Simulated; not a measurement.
# Nb2KCs3O9, r2SCAN: a self-consistent calculation at fixed positions

Program: an electronic-structure code (development build), plane waves with its own PAW datasets. The cell is a known structure type with other elements put in, at an estimated volume. It was generated, and needn't be a real material.

## Input

Lengths are in Å, energies in eV and positions fractional. Keys for the starting density, mixing and convergence are left out.

```yaml
crystal:
  lattice:
    - [3.090961, 5.353688, 0.0]
    - [-3.090951, 5.353688, 0.0]
    - [0.0, 0.0, 7.597708]
  atoms:
    - { symbol: Nb, position: [0.3333, 0.3334, 0.174] }
    - { symbol: Nb, position: [0.6667, 0.6666, 0.826] }
    - { symbol: K, position: [0.0, 0.0, 0.5] }
    - { symbol: Cs, position: [0.0, 0.0, 0.0] }
    - { symbol: Cs, position: [0.3333, 0.3334, 0.6659] }
    - { symbol: Cs, position: [0.6667, 0.6666, 0.3341] }
    - { symbol: O, position: [0.5, 0.5, 0.0] }
    - { symbol: O, position: [0.0, 0.5, 0.0] }
    - { symbol: O, position: [0.5, 0.0, 0.0] }
    - { symbol: O, position: [0.1732, 0.1732, 0.3216] }
    - { symbol: O, position: [0.6536, 0.1732, 0.3216] }
    - { symbol: O, position: [0.1732, 0.6536, 0.3216] }
    - { symbol: O, position: [0.3464, 0.8268, 0.6784] }
    - { symbol: O, position: [0.8268, 0.8268, 0.6784] }
    - { symbol: O, position: [0.8268, 0.3464, 0.6784] }
kpoints:
  mp_grid: { grid: [4, 4, 3], shift: [0.0, 0.0, 0.0] }
magnetization:
  spin_polarized: false
scf:
  occupations: { method: fermi_dirac }
  lower_state_search: "off"
hamiltonian:
  pseudopotentials: { kind: paw }
  xc: r2scan
basis:
  ecutwfc: 500
```

## Result

- Free energy: -32844.8519 eV per cell, -2189.6568 eV per atom (its zero depends on the PAW datasets)
- Energy extrapolated to zero smearing: -32844.5264 eV per cell
- Valence electrons: 116
- k-points at the start of the run: 17
- Spin: not polarised

Electrons near each atom are the smooth valence density's integral over a sphere (radii in Å: Nb 1.40, K 1.40, Cs 1.40, O 0.95). The spheres may overlap, only waves up to 11 Å⁻¹ are summed, and the values aren't ionic charges.

| Atom | Electrons |
|---|---|
| Nb 1 | 11.23 |
| Nb 2 | 11.23 |
| K 3 | 8.26 |
| Cs 4 | 6.73 |
| Cs 5 | 6.72 |
| Cs 6 | 6.72 |
| O 7 | 5.55 |
| O 8 | 5.55 |
| O 9 | 5.55 |
| O 10 | 5.53 |
| O 11 | 5.53 |
| O 12 | 5.53 |
| O 13 | 5.53 |
| O 14 | 5.53 |
| O 15 | 5.53 |

Long-wave Fourier components of the smooth valence density, as its integral over the cell times exp(-iG·r), in electrons:

| h k l | d, Å | Re | Im |
|---|---|---|---|
| 0 0 1 | 7.598 | 4.50 | 0.00 |
| 1 0 0 | 5.354 | -4.21 | 0.00 |
| 1 1 0 | 5.354 | -4.21 | 0.00 |
| 0 1 0 | 5.354 | -4.23 | 0.00 |
| 1 0 1 | 4.376 | -24.9 | 0.00 |
| 1 0 -1 | 4.376 | 5.15 | 0.00 |
| 1 1 1 | 4.376 | 5.15 | 0.00 |
| 1 1 -1 | 4.376 | -24.9 | 0.00 |
| 0 1 1 | 4.376 | -24.9 | 0.00 |
| 0 1 -1 | 4.376 | 5.15 | 0.00 |
| 0 0 2 | 3.799 | -6.90 | 0.00 |
| 1 0 2 | 3.098 | -0.14 | 0.00 |
| 1 0 -2 | 3.098 | 14.9 | 0.00 |
| 1 1 2 | 3.098 | 14.9 | 0.00 |

This state isn't known to be the ground state.
